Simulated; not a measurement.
# Sb4Nb5, r2SCAN with spin-orbit coupling: a self-consistent calculation at fixed positions

Program: an electronic-structure code (development build), plane waves with its own PAW datasets. The cell is strained, with displaced atoms. It was generated, and needn't be a real material.

## Input

Lengths are in Å, energies in eV and positions fractional. Keys for the starting density, mixing and convergence are left out.

```yaml
crystal:
  lattice:
    - [-0.00767, -0.004591, 3.548657]
    - [5.003869, -5.141793, 1.769864]
    - [4.991935, 5.122188, -1.792107]
  atoms:
    - { symbol: Sb, position: [0.292083, 0.794439, 0.324613] }
    - { symbol: Sb, position: [0.036804, 0.663346, 0.74908] }
    - { symbol: Sb, position: [0.724818, 0.230743, 0.658004] }
    - { symbol: Sb, position: [0.954392, 0.360605, 0.220362] }
    - { symbol: Nb, position: [0.382032, 0.931021, 0.677021] }
    - { symbol: Nb, position: [0.291203, 0.316638, 0.908432] }
    - { symbol: Nb, position: [0.613049, 0.042363, 0.348581] }
    - { symbol: Nb, position: [0.719097, 0.700189, 0.069974] }
    - { symbol: Nb, position: [0.954691, 0.009363, 0.961428] }
kpoints:
  mp_grid: { grid: [5, 3, 3], shift: [0.0, 0.0, 0.5] }
magnetization:
  noncollinear: true
  spin_orbit: true
scf:
  occupations: { method: cold, width: 0.0275 }
hamiltonian:
  pseudopotentials: { kind: paw_fr }
  xc: r2scan
basis:
  ecutwfc: 500
```

## Result

- Free energy: -48744.2191 eV per cell, -5416.0243 eV per atom (its zero depends on the PAW datasets)
- Energy extrapolated to zero smearing: -48744.2193 eV per cell
- Valence electrons: 125
- k-points at the start of the run: 23
- Spin: spinor wavefunctions, with every site's spin moment under 0.01 μB

Electrons near each atom are the smooth valence density's integral over a sphere (radii in Å: Sb 1.40, Nb 1.40). The spheres may overlap, only waves up to 11 Å⁻¹ are summed, and the values aren't ionic charges.

| Atom | Electrons |
|---|---|
| Sb 1 | 13.79 |
| Sb 2 | 13.44 |
| Sb 3 | 13.66 |
| Sb 4 | 13.28 |
| Nb 5 | 11.70 |
| Nb 6 | 11.59 |
| Nb 7 | 11.66 |
| Nb 8 | 11.52 |
| Nb 9 | 11.54 |

Long-wave Fourier components of the smooth valence density, as its integral over the cell times exp(-iG·r), in electrons:

| h k l | d, Å | Re | Im |
|---|---|---|---|
| 0 1 0 | 7.173 | 14.5 | 2.31 |
| 0 0 1 | 7.146 | 8.34 | 4.58 |
| 0 1 -1 | 5.130 | -14.3 | -1.87 |
| 0 1 1 | 4.998 | -5.56 | 0.98 |
| 0 2 0 | 3.587 | -16.7 | 6.36 |
| 0 0 2 | 3.573 | -21.6 | 1.29 |
| 1 1 -1 | 3.356 | 8.20 | -2.51 |
| 1 0 0 | 3.351 | 7.08 | 2.76 |
| 1 0 -1 | 3.349 | 9.72 | -0.68 |
| 1 1 0 | 3.340 | -1.77 | 0.06 |
| 0 2 -1 | 3.240 | -11.1 | 2.81 |
| 0 1 -2 | 3.232 | 8.43 | -10.1 |
| 0 2 1 | 3.173 | 11.3 | -2.19 |
| 0 1 2 | 3.165 | 3.56 | 4.25 |

This state isn't known to be the ground state.
